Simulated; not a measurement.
# CaRe2, a composed functional: a self-consistent calculation at fixed positions

Program: an electronic-structure code (development build), plane waves with its own PAW datasets. The cell is a known structure type with other elements put in, at an estimated volume. It was generated, and needn't be a real material.

## Input

Lengths are in Å, energies in eV and positions fractional. Keys for the starting density, mixing and convergence are left out.

```yaml
crystal:
  lattice:
    - [0.0, 2.87779116, 2.87779116]
    - [2.87779116, 0.0, 2.87779116]
    - [2.87779116, 2.87779116, 0.0]
  atoms:
    - { symbol: Ca, position: [0.0, 0.0, 0.0] }
    - { symbol: Re, position: [0.25, 0.25, 0.25] }
    - { symbol: Re, position: [0.75, 0.75, 0.75] }
kpoints:
  mp_grid: { grid: [5, 5, 5], shift: [0.0, 0.0, 0.0] }
magnetization:
  spin_polarized: false
scf:
  occupations: { method: fermi_dirac }
  lower_state_search: "off"
hamiltonian:
  pseudopotentials: { kind: paw }
  xc:
    exchange: { pbe: { weight: 1.0, kappa: 0.632, mu: 0.2 } }
    correlation: { pbe: { weight: 1.0, beta: 0.0427 } }
basis:
  ecutwfc: 420
```

## Result

- Free energy: -23507.3215 eV per cell, -7835.7738 eV per atom (its zero depends on the PAW datasets)
- Energy extrapolated to zero smearing: -23507.2533 eV per cell
- Valence electrons: 40
- k-points at the start of the run: 10
- Spin: not polarised

Electrons near each atom are the smooth valence density's integral over a sphere (radii in Å: Ca 1.40, Re 1.40). The spheres may overlap, only waves up to 11 Å⁻¹ are summed, and the values aren't ionic charges.

| Atom | Electrons |
|---|---|
| Ca 1 | 10.16 |
| Re 2 | 13.87 |
| Re 3 | 13.87 |

Long-wave Fourier components of the smooth valence density, as its integral over the cell times exp(-iG·r), in electrons:

| h k l | d, Å | Re | Im |
|---|---|---|---|
| 0 0 1 | 3.323 | 6.23 | 0.00 |
| 0 1 0 | 3.323 | 6.23 | 0.00 |
| 1 0 0 | 3.323 | 6.23 | 0.00 |
| 1 1 1 | 3.323 | 6.23 | 0.00 |
| 0 1 1 | 2.878 | -10.2 | 0.00 |
| 1 0 1 | 2.878 | -10.2 | 0.00 |
| 1 1 0 | 2.878 | -10.2 | 0.00 |
| 0 1 -1 | 2.035 | 13.1 | 0.00 |
| 1 0 -1 | 2.035 | 13.1 | 0.00 |
| 1 1 2 | 2.035 | 13.1 | 0.00 |
| 1 -1 0 | 2.035 | 13.1 | 0.00 |
| 1 2 1 | 2.035 | 13.1 | 0.00 |
| 2 1 1 | 2.035 | 13.1 | 0.00 |
| 0 1 2 | 1.735 | 2.74 | 0.00 |

This state isn't known to be the ground state.
